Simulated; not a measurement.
# Bi2Se2Te, PBE: a self-consistent calculation at fixed positions

Program: an electronic-structure code (development build), plane waves with its own PAW datasets. The cell is strained, with displaced atoms. It was generated, and needn't be a real material.

## Input

Lengths are in Å, energies in eV and positions fractional. Keys for the starting density, mixing and convergence are left out.

```yaml
crystal:
  lattice:
    - [4.128309, 0.014117, 0.005794]
    - [-2.051928, 3.626355, -0.025158]
    - [-2.046626, 1.144396, 9.625427]
  atoms:
    - { symbol: Bi, position: [0.398919, 0.540174, 0.194989] }
    - { symbol: Bi, position: [0.624193, 0.45163, 0.81074] }
    - { symbol: Se, position: [0.202544, 0.752121, 0.633613] }
    - { symbol: Se, position: [0.818876, 0.257129, 0.351979] }
    - { symbol: Te, position: [0.033289, 0.031994, 0.028608] }
kpoints:
  mp_grid: { grid: [5, 5, 2], shift: [0.0, 0.0, 0.5] }
magnetization:
  spin_polarized: false
scf:
  occupations: { method: fermi_dirac }
  lower_state_search: "off"
hamiltonian:
  pseudopotentials: { kind: paw }
  xc: pbe
basis:
  ecutwfc: 420
```

## Result

- Free energy: -42711.0725 eV per cell, -8542.2145 eV per atom (its zero depends on the PAW datasets)
- Energy extrapolated to zero smearing: -42711.0702 eV per cell
- Valence electrons: 78
- k-points at the start of the run: 25
- Spin: not polarised

Electrons near each atom are the smooth valence density's integral over a sphere (radii in Å: Bi 1.40, Se 1.40, Te 1.40). The spheres may overlap, only waves up to 11 Å⁻¹ are summed, and the values aren't ionic charges.

| Atom | Electrons |
|---|---|
| Bi 1 | 12.94 |
| Bi 2 | 12.69 |
| Se 3 | 14.85 |
| Se 4 | 14.99 |
| Te 5 | 14.32 |

Long-wave Fourier components of the smooth valence density, as its integral over the cell times exp(-iG·r), in electrons:

| h k l | d, Å | Re | Im |
|---|---|---|---|
| 0 0 1 | 9.635 | 5.22 | -3.76 |
| 0 0 2 | 4.818 | -10.2 | -4.34 |
| 0 1 0 | 3.610 | -7.63 | -2.63 |
| 1 0 0 | 3.571 | 5.10 | -1.77 |
| 1 -1 -1 | 3.548 | 7.73 | 2.00 |
| 0 1 1 | 3.513 | -9.82 | -4.26 |
| 1 0 -1 | 3.496 | -5.80 | 1.85 |
| 1 -1 0 | 3.481 | -1.91 | -0.17 |
| 0 1 -1 | 3.262 | 17.7 | -2.00 |
| 1 0 1 | 3.218 | 5.83 | -2.72 |
| 0 0 3 | 3.212 | 13.5 | -1.59 |
| 1 -1 -2 | 3.196 | 4.91 | 2.92 |
| 1 0 -2 | 3.061 | 43.9 | -2.10 |
| 0 1 2 | 3.059 | 44.1 | -3.97 |

This state isn't known to be the ground state.
